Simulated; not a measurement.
# H2Hf, Hartree-Fock: a self-consistent calculation at fixed positions

Program: an electronic-structure code (development build), plane waves with its own PAW datasets. The cell matches entry 2310961 of the Crystallography Open Database, at 1.001 times its volume per atom.

## Input

Lengths are in Å, energies in eV and positions fractional. Keys for the starting density, mixing and convergence are left out.

```yaml
crystal:
  lattice:
    - [-1.739625, 1.739625, 2.181283]
    - [1.739625, -1.739625, 2.181283]
    - [1.739625, 1.739625, -2.181283]
  atoms:
    - { symbol: H, position: [0.75, 0.25, 0.5] }
    - { symbol: H, position: [0.25, 0.75, 0.5] }
    - { symbol: Hf, position: [0.0, 0.0, 0.0] }
kpoints:
  mp_grid: { grid: [4, 4, 5], shift: [0, 0, 0] }
magnetization:
  spin_polarized: false
scf:
  occupations: { method: fermi_dirac }
hamiltonian:
  pseudopotentials: { kind: paw }
  xc: hf
basis:
  ecutwfc: 420
```

## Result

The hybrid ran on the mesh above. Its free energy and density were then corrected to a 7×7×7 mesh, by adding the change that a PBE run showed between the two meshes.

- Free energy: -15628.2372 eV per cell, -5209.4124 eV per atom (its zero depends on the PAW datasets)
- Valence electrons: 28
- k-points at the start of the run: 27
- Spin: not polarised

Electrons near each atom are the smooth valence density's integral over a sphere (radii in Å: H 0.66, Hf 1.40). The spheres may overlap, only waves up to 11 Å⁻¹ are summed, and the values aren't ionic charges.

| Atom | Electrons |
|---|---|
| H 1 | 0.79 |
| H 2 | 0.79 |
| Hf 3 | 23.95 |

Long-wave Fourier components of the smooth valence density, as its integral over the cell times exp(-iG·r), in electrons:

| h k l | d, Å | Re | Im |
|---|---|---|---|
| 0 1 0 | 2.720 | 16.1 | 0.00 |
| 0 1 -1 | 2.720 | 16.0 | 0.00 |
| 1 0 0 | 2.720 | 16.1 | 0.00 |
| 1 0 -1 | 2.720 | 16.0 | 0.00 |
| 0 0 1 | 2.460 | 13.7 | 0.00 |
| 1 -1 0 | 2.460 | 13.7 | 0.00 |
| 1 1 -1 | 2.181 | 12.2 | 0.00 |
| 1 -1 -1 | 1.740 | 10.8 | 0.00 |
| 1 -1 1 | 1.740 | 10.8 | 0.00 |
| 0 2 -1 | 1.632 | 9.88 | 0.00 |
| 1 1 0 | 1.632 | 9.90 | 0.00 |
| 1 1 -2 | 1.632 | 9.90 | 0.00 |
| 2 0 -1 | 1.632 | 9.88 | 0.00 |
| 0 1 1 | 1.466 | 7.47 | 0.00 |

This state isn't known to be the ground state.
